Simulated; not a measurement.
# BO3Be2, PBE: a self-consistent calculation at fixed positions

Program: an electronic-structure code (development build), plane waves with its own PAW datasets. The system is an isolated atom, molecule or cluster in a periodic box.

## Input

Lengths are in Å, energies in eV and positions fractional. Keys for the starting density, mixing and convergence are left out.

```yaml
crystal:
  lattice:
    - [11.143499, 0.0, 0.0]
    - [0.0, 13.060054, 0.0]
    - [0.0, 0.0, 13.215186]
  atoms:
    - { symbol: B, position: [0.49582594, 0.538080984, 0.557727549], spin: 2.3 }
    - { symbol: O, position: [0.443623131, 0.486249188, 0.632693764], spin: 2.3 }
    - { symbol: O, position: [0.556376869, 0.622131788, 0.572847009], spin: 2.3 }
    - { symbol: O, position: [0.495881315, 0.49437177, 0.457451338], spin: 2.3 }
    - { symbol: Be, position: [0.509869262, 0.567492765, 0.367306236], spin: 2.3 }
    - { symbol: Be, position: [0.474586036, 0.377868212, 0.450181945], spin: 2.3 }
kpoints:
  mp_grid: { grid: [1, 1, 1], shift: [0.0, 0.0, 0.0] }
magnetization:
  spin_polarized: true
scf:
  occupations: { method: gaussian, width: 0.0178 }
hamiltonian:
  pseudopotentials: { kind: paw }
  xc: pbe
basis:
  ecutwfc: 420
```

## Result

- Free energy: -2038.1652 eV per cell, -339.6942 eV per atom (its zero depends on the PAW datasets)
- Energy extrapolated to zero smearing: -2038.1652 eV per cell
- Valence electrons: 25
- k-points at the start of the run: 1
- Spin: collinear
- Total spin moment of the cell: about 1.0 μB

Electrons near each atom are the smooth valence density's integral over a sphere (radii in Å: B 1.15, O 0.95, Be 1.31). The spheres may overlap, only waves up to 11 Å⁻¹ are summed, and the values aren't ionic charges. The spin moments are the program's own, from other spheres that don't overlap.

| Atom | Electrons | Spin moment, μB |
|---|---|---|
| B 1 | 5.61 | -0.01 |
| O 2 | 5.68 | 0.30 |
| O 3 | 5.71 | 0.28 |
| O 4 | 5.97 | 0.01 |
| Be 5 | 2.19 | -0.10 |
| Be 6 | 2.15 | 0.10 |

Long-wave Fourier components of the smooth valence density, as its integral over the cell times exp(-iG·r), in electrons:

| h k l | d, Å | Re | Im |
|---|---|---|---|
| 0 0 1 | 13.215 | -20.5 | 5.03 |
| 0 1 0 | 13.060 | -21.8 | 3.73 |
| 1 0 0 | 11.143 | -23.2 | -0.38 |
| 0 1 1 | 9.289 | 16.2 | -7.65 |
| 0 1 -1 | 9.289 | 19.4 | 1.23 |
| 1 0 1 | 8.519 | 19.7 | -4.62 |
| 1 0 -1 | 8.519 | 18.5 | 4.39 |
| 1 1 0 | 8.477 | 18.4 | -2.53 |
| 1 -1 0 | 8.477 | 22.1 | 4.30 |
| 1 1 1 | 7.135 | -14.4 | 5.87 |
| 1 1 -1 | 7.135 | -15.7 | -0.68 |
| 1 -1 1 | 7.135 | -20.6 | 1.38 |
| 1 -1 -1 | 7.135 | -15.9 | -7.93 |
| 0 0 2 | 6.608 | 10.4 | -7.11 |

This state isn't known to be the ground state.
